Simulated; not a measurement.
# I, r2SCAN: a self-consistent calculation at fixed positions

Program: an electronic-structure code (development build), plane waves with its own PAW datasets. The system is an isolated atom, molecule or cluster in a periodic box.

## Input

Lengths are in Å, energies in eV and positions fractional. Keys for the starting density, mixing and convergence are left out.

```yaml
crystal:
  lattice:
    - [10.687807, 0.0, 0.0]
    - [0.0, 10.687807, 0.0]
    - [0.0, 0.0, 10.687807]
  atoms:
    - { symbol: I, position: [0.5, 0.5, 0.5], spin: 1.0 }
kpoints:
  mp_grid: { grid: [1, 1, 1], shift: [0.0, 0.0, 0.0] }
magnetization:
  spin_polarized: true
scf:
  occupations: { method: gaussian, width: 0.1272 }
hamiltonian:
  pseudopotentials: { kind: paw }
  xc: r2scan
basis:
  ecutwfc: 500
```

## Result

- Free energy: -7526.7671 eV per cell, -7526.7671 eV per atom (its zero depends on the PAW datasets)
- Energy extrapolated to zero smearing: -7526.7671 eV per cell
- Valence electrons: 17
- k-points at the start of the run: 1 (the crystal's symmetry wasn't imposed)
- Spin: collinear
- Total spin moment of the cell: about -1.0 μB

Electrons near each atom are the smooth valence density's integral over a sphere (radii in Å: I 1.40). The spheres may overlap, only waves up to 11 Å⁻¹ are summed, and the values aren't ionic charges. The spin moments are the program's own, from other spheres that don't overlap.

| Atom | Electrons | Spin moment, μB |
|---|---|---|
| I 1 | 14.88 | -1.00 |

Long-wave Fourier components of the smooth valence density, as its integral over the cell times exp(-iG·r), in electrons:

| h k l | d, Å | Re | Im |
|---|---|---|---|
| 0 0 1 | 10.688 | -16.2 | 0.00 |
| 0 1 0 | 10.688 | -16.2 | 0.00 |
| 1 0 0 | 10.688 | -16.2 | 0.00 |
| 0 1 1 | 7.557 | 15.5 | 0.00 |
| 0 1 -1 | 7.557 | 15.3 | 0.00 |
| 1 0 1 | 7.557 | 15.5 | 0.00 |
| 1 0 -1 | 7.557 | 15.3 | 0.00 |
| 1 1 0 | 7.557 | 15.5 | 0.00 |
| 1 -1 0 | 7.557 | 15.3 | 0.00 |
| 1 1 1 | 6.171 | -14.9 | 0.00 |
| 1 1 -1 | 6.171 | -14.6 | 0.00 |
| 1 -1 1 | 6.171 | -14.6 | 0.00 |
| 1 -1 -1 | 6.171 | -14.6 | 0.00 |
| 0 0 2 | 5.344 | 14.1 | 0.00 |

This state isn't known to be the ground state.
